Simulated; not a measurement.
# PtO5, r2SCAN: a self-consistent calculation at fixed positions

Program: an electronic-structure code (development build), plane waves with its own PAW datasets. The system is an isolated atom, molecule or cluster in a periodic box.

## Input

Lengths are in Å, energies in eV and positions fractional. Keys for the starting density, mixing and convergence are left out.

```yaml
crystal:
  lattice:
    - [14.142432, 0.0, 0.0]
    - [0.0, 14.142432, 0.0]
    - [0.0, 0.0, 14.142432]
  atoms:
    - { symbol: Pt, position: [0.5, 0.5, 0.5] }
    - { symbol: O, position: [0.618148436, 0.5, 0.5] }
    - { symbol: O, position: [0.440925782, 0.602319547, 0.5] }
    - { symbol: O, position: [0.440925782, 0.397680453, 0.5] }
    - { symbol: O, position: [0.5, 0.5, 0.618148436] }
    - { symbol: O, position: [0.5, 0.5, 0.381851564] }
kpoints:
  mp_grid: { grid: [1, 1, 1], shift: [0.0, 0.0, 0.0] }
magnetization:
  spin_polarized: false
scf:
  occupations: { method: gaussian, width: 0.0112 }
  lower_state_search: "off"
hamiltonian:
  pseudopotentials: { kind: paw }
  xc: r2scan
basis:
  ecutwfc: 500
```

## Result

- Free energy: -15359.3885 eV per cell, -2559.8981 eV per atom (its zero depends on the PAW datasets)
- Energy extrapolated to zero smearing: -15359.3885 eV per cell
- Valence electrons: 48
- k-points at the start of the run: 1
- Spin: not polarised

Electrons near each atom are the smooth valence density's integral over a sphere (radii in Å: Pt 1.40, O 0.95). The spheres may overlap, only waves up to 11 Å⁻¹ are summed, and the values aren't ionic charges.

| Atom | Electrons |
|---|---|
| Pt 1 | 20.53 |
| O 2 | 5.77 |
| O 3 | 5.77 |
| O 4 | 5.77 |
| O 5 | 5.75 |
| O 6 | 5.75 |

Long-wave Fourier components of the smooth valence density, as its integral over the cell times exp(-iG·r), in electrons:

| h k l | d, Å | Re | Im |
|---|---|---|---|
| 0 0 1 | 14.142 | -43.8 | 0.00 |
| 0 1 0 | 14.142 | -44.6 | 0.00 |
| 1 0 0 | 14.142 | -44.6 | -0.30 |
| 0 1 1 | 10.000 | 40.6 | 0.00 |
| 0 1 -1 | 10.000 | 40.6 | 0.00 |
| 1 0 1 | 10.000 | 40.6 | 0.30 |
| 1 0 -1 | 10.000 | 40.6 | 0.30 |
| 1 1 0 | 10.000 | 41.5 | -0.57 |
| 1 -1 0 | 10.000 | 41.5 | -0.57 |
| 1 1 1 | 8.165 | -37.6 | 0.56 |
| 1 1 -1 | 8.165 | -37.6 | 0.56 |
| 1 -1 1 | 8.165 | -37.6 | 0.56 |
| 1 -1 -1 | 8.165 | -37.6 | 0.56 |
| 0 0 2 | 7.071 | 33.8 | 0.00 |

This state isn't known to be the ground state.
